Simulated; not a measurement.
# PbTiO3, r2SCAN: a self-consistent calculation at fixed positions

Program: an electronic-structure code (development build), plane waves with its own PAW datasets. The cell matches entry 2107529 of the Crystallography Open Database, at 0.964 times its volume per atom.

## Input

Lengths are in Å, energies in eV and positions fractional. Keys for the starting density, mixing and convergence are left out.

```yaml
crystal:
  lattice:
    - [3.91584154, 0.0, 0.0]
    - [0.0, 3.91584154, 0.0]
    - [0.0, 0.0, 3.91584154]
  atoms:
    - { symbol: Pb, position: [0.0, 0.0, 0.0] }
    - { symbol: Ti, position: [0.5, 0.5, 0.5] }
    - { symbol: O, position: [0.0, 0.5, 0.5] }
    - { symbol: O, position: [0.5, 0.0, 0.5] }
    - { symbol: O, position: [0.5, 0.5, 0.0] }
kpoints:
  mp_grid: { grid: [5, 5, 5], shift: [0.5, 0.5, 0.5] }
magnetization:
  spin_polarized: false
scf:
  occupations: { method: fermi_dirac }
  lower_state_search: "off"
hamiltonian:
  pseudopotentials: { kind: paw }
  xc: r2scan
basis:
  ecutwfc: 500
```

## Result

- Free energy: -16135.7570 eV per cell, -3227.1514 eV per atom (its zero depends on the PAW datasets)
- Energy extrapolated to zero smearing: -16135.7570 eV per cell
- Valence electrons: 44
- k-points at the start of the run: 10
- Spin: not polarised

Electrons near each atom are the smooth valence density's integral over a sphere (radii in Å: Pb 1.40, Ti 1.40, O 0.95). The spheres may overlap, only waves up to 11 Å⁻¹ are summed, and the values aren't ionic charges.

| Atom | Electrons |
|---|---|
| Pb 1 | 11.78 |
| Ti 2 | 11.95 |
| O 3 | 5.75 |
| O 4 | 5.75 |
| O 5 | 5.75 |

Long-wave Fourier components of the smooth valence density, as its integral over the cell times exp(-iG·r), in electrons:

| h k l | d, Å | Re | Im |
|---|---|---|---|
| 0 0 1 | 3.916 | -4.35 | 0.00 |
| 0 1 0 | 3.916 | -4.35 | 0.00 |
| 1 0 0 | 3.916 | -4.35 | 0.00 |
| 0 1 1 | 2.769 | 9.23 | 0.00 |
| 0 1 -1 | 2.769 | 9.23 | 0.00 |
| 1 0 1 | 2.769 | 9.23 | 0.00 |
| 1 0 -1 | 2.769 | 9.23 | 0.00 |
| 1 1 0 | 2.769 | 9.23 | 0.00 |
| 1 -1 0 | 2.769 | 9.23 | 0.00 |
| 1 1 1 | 2.261 | 10.5 | 0.00 |
| 1 1 -1 | 2.261 | 10.5 | 0.00 |
| 1 -1 1 | 2.261 | 10.5 | 0.00 |
| 1 -1 -1 | 2.261 | 10.5 | 0.00 |
| 0 0 2 | 1.958 | 17.7 | 0.00 |

This state isn't known to be the ground state.
